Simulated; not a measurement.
# SeCH4, B3LYP: a self-consistent calculation at fixed positions

Program: an electronic-structure code (development build), plane waves with its own PAW datasets. The system is an isolated atom, molecule or cluster in a periodic box.

## Input

Lengths are in Å, energies in eV and positions fractional. Keys for the starting density, mixing and convergence are left out.

```yaml
crystal:
  lattice:
    - [9.075897, 0.0, 0.0]
    - [0.0, 10.603577, 0.0]
    - [0.0, 0.0, 9.201631]
  atoms:
    - { symbol: Se, position: [0.431099985, 0.411855056, 0.536727922] }
    - { symbol: C, position: [0.460420368, 0.586983428, 0.497057773] }
    - { symbol: H, position: [0.575392301, 0.356464044, 0.479463102] }
    - { symbol: H, position: [0.421556917, 0.643535956, 0.589225656] }
    - { symbol: H, position: [0.583534951, 0.597576674, 0.500341092] }
    - { symbol: H, position: [0.416465049, 0.619185096, 0.410774344] }
kpoints:
  mp_grid: { grid: [1, 1, 1], shift: [0, 0, 0] }
magnetization:
  spin_polarized: false
scf:
  occupations: { method: fermi_dirac, width: 0.0368 }
hamiltonian:
  pseudopotentials: { kind: paw }
  xc: b3lyp
basis:
  ecutwfc: 420
```

## Result

- Free energy: -5795.5740 eV per cell, -965.9290 eV per atom (its zero depends on the PAW datasets)
- Valence electrons: 24
- k-points at the start of the run: 1
- Spin: not polarised

Electrons near each atom are the smooth valence density's integral over a sphere (radii in Å: Se 1.40, C 1.06, H 0.66). The spheres may overlap, only waves up to 11 Å⁻¹ are summed, and the values aren't ionic charges.

| Atom | Electrons |
|---|---|
| Se 1 | 15.27 |
| C 2 | 4.59 |
| H 3 | 0.67 |
| H 4 | 0.87 |
| H 5 | 0.84 |
| H 6 | 1.08 |

Long-wave Fourier components of the smooth valence density, as its integral over the cell times exp(-iG·r), in electrons:

| h k l | d, Å | Re | Im |
|---|---|---|---|
| 0 1 0 | 10.604 | -19.1 | -5.04 |
| 0 0 1 | 9.202 | -22.1 | 3.31 |
| 1 0 0 | 9.076 | -20.8 | -7.39 |
| 0 1 1 | 6.950 | 19.3 | 2.03 |
| 0 1 -1 | 6.950 | 15.9 | 7.44 |
| 1 1 0 | 6.895 | 14.4 | 10.3 |
| 1 -1 0 | 6.895 | 18.8 | 1.74 |
| 1 0 1 | 6.462 | 20.5 | 3.86 |
| 1 0 -1 | 6.462 | 17.8 | 9.65 |
| 1 1 1 | 5.518 | -15.8 | -7.88 |
| 1 1 -1 | 5.518 | -10.7 | -11.2 |
| 1 -1 1 | 5.518 | -17.0 | 1.58 |
| 1 -1 -1 | 5.518 | -17.8 | -4.57 |
| 0 2 0 | 5.302 | 7.73 | 7.95 |

This state isn't known to be the ground state.
